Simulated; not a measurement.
# TmF3Rb, LDA +U: a self-consistent calculation at fixed positions

Program: an electronic-structure code (development build), plane waves with its own PAW datasets. The cell is a known structure type with other elements put in, at an estimated volume. It was generated, and needn't be a real material.

## Input

Lengths are in Å, energies in eV and positions fractional. Keys for the starting density, mixing and convergence are left out.

```yaml
crystal:
  lattice:
    - [4.62274368, 0.0, 0.0]
    - [0.0, 4.62274368, 0.0]
    - [0.0, 0.0, 4.62274368]
  symmetry: { detect: false, time_reversal: true }
  atoms:
    - { symbol: Tm, position: [0.0, 0.0, 0.0], spin: 1.0 }
    - { symbol: F, position: [0.5, 0.0, 0.0] }
    - { symbol: F, position: [0.0, 0.5, 0.0] }
    - { symbol: F, position: [0.0, 0.0, 0.5] }
    - { symbol: Rb, position: [0.5, 0.5, 0.5] }
kpoints:
  mp_grid: { grid: [4, 4, 4], shift: [0.5, 0.5, 0.5] }
magnetization:
  spin_polarized: true
scf:
  occupations: { method: fermi_dirac, width: 0.0168 }
hamiltonian:
  pseudopotentials: { kind: paw }
  xc: lda
  hubbard:
    projectors: all-electron-ortho-atomic
    sites: [{ species: Tm, l: f, u_eff: 2.56 }]
basis:
  ecutwfc: 420
```

## Result

- Free energy: -18241.9952 eV per cell, -3648.3990 eV per atom (its zero depends on the PAW datasets)
- Energy extrapolated to zero smearing: -18241.9918 eV per cell
- Valence electrons: 53
- k-points at the start of the run: 32
- Spin: collinear
- Total spin moment of the cell: about 1.2 μB

Electrons near each atom are the smooth valence density's integral over a sphere (radii in Å: Tm 1.40, F 0.96, Rb 1.40). The spheres may overlap, only waves up to 11 Å⁻¹ are summed, and the values aren't ionic charges. The spin moments are the program's own, from other spheres that don't overlap.

| Atom | Electrons | Spin moment, μB |
|---|---|---|
| Tm 1 | 21.00 | 1.13 |
| F 2 | 6.67 | 0.00 |
| F 3 | 6.67 | 0.00 |
| F 4 | 6.67 | 0.00 |
| Rb 5 | 7.36 | 0.01 |

Eigenvalues of the Hubbard occupation matrices (spin up; spin down):

- Tm 1 4f: 1.00 1.00 1.00 1.00 1.00 1.00 1.00; 0.01 0.86 1.00 1.00 1.00 1.00 1.00

Long-wave Fourier components of the smooth valence density, as its integral over the cell times exp(-iG·r), in electrons:

| h k l | d, Å | Re | Im |
|---|---|---|---|
| 0 0 1 | 4.623 | 19.3 | 0.00 |
| 0 1 0 | 4.623 | 19.3 | 0.00 |
| 1 0 0 | 4.623 | 19.3 | 0.00 |
| 0 1 1 | 3.269 | 15.5 | 0.00 |
| 0 1 -1 | 3.269 | 15.5 | 0.00 |
| 1 0 1 | 3.269 | 15.5 | 0.00 |
| 1 0 -1 | 3.269 | 15.5 | 0.00 |
| 1 1 0 | 3.269 | 15.5 | 0.00 |
| 1 -1 0 | 3.269 | 15.5 | 0.00 |
| 1 1 1 | 2.669 | -4.07 | 0.00 |
| 1 1 -1 | 2.669 | -4.08 | 0.00 |
| 1 -1 1 | 2.669 | -4.08 | 0.00 |
| 1 -1 -1 | 2.669 | -4.07 | 0.00 |
| 0 0 2 | 2.311 | 29.9 | 0.00 |

This state isn't known to be the ground state. An open f shell has many self-consistent states, and a run often ends in a higher one.
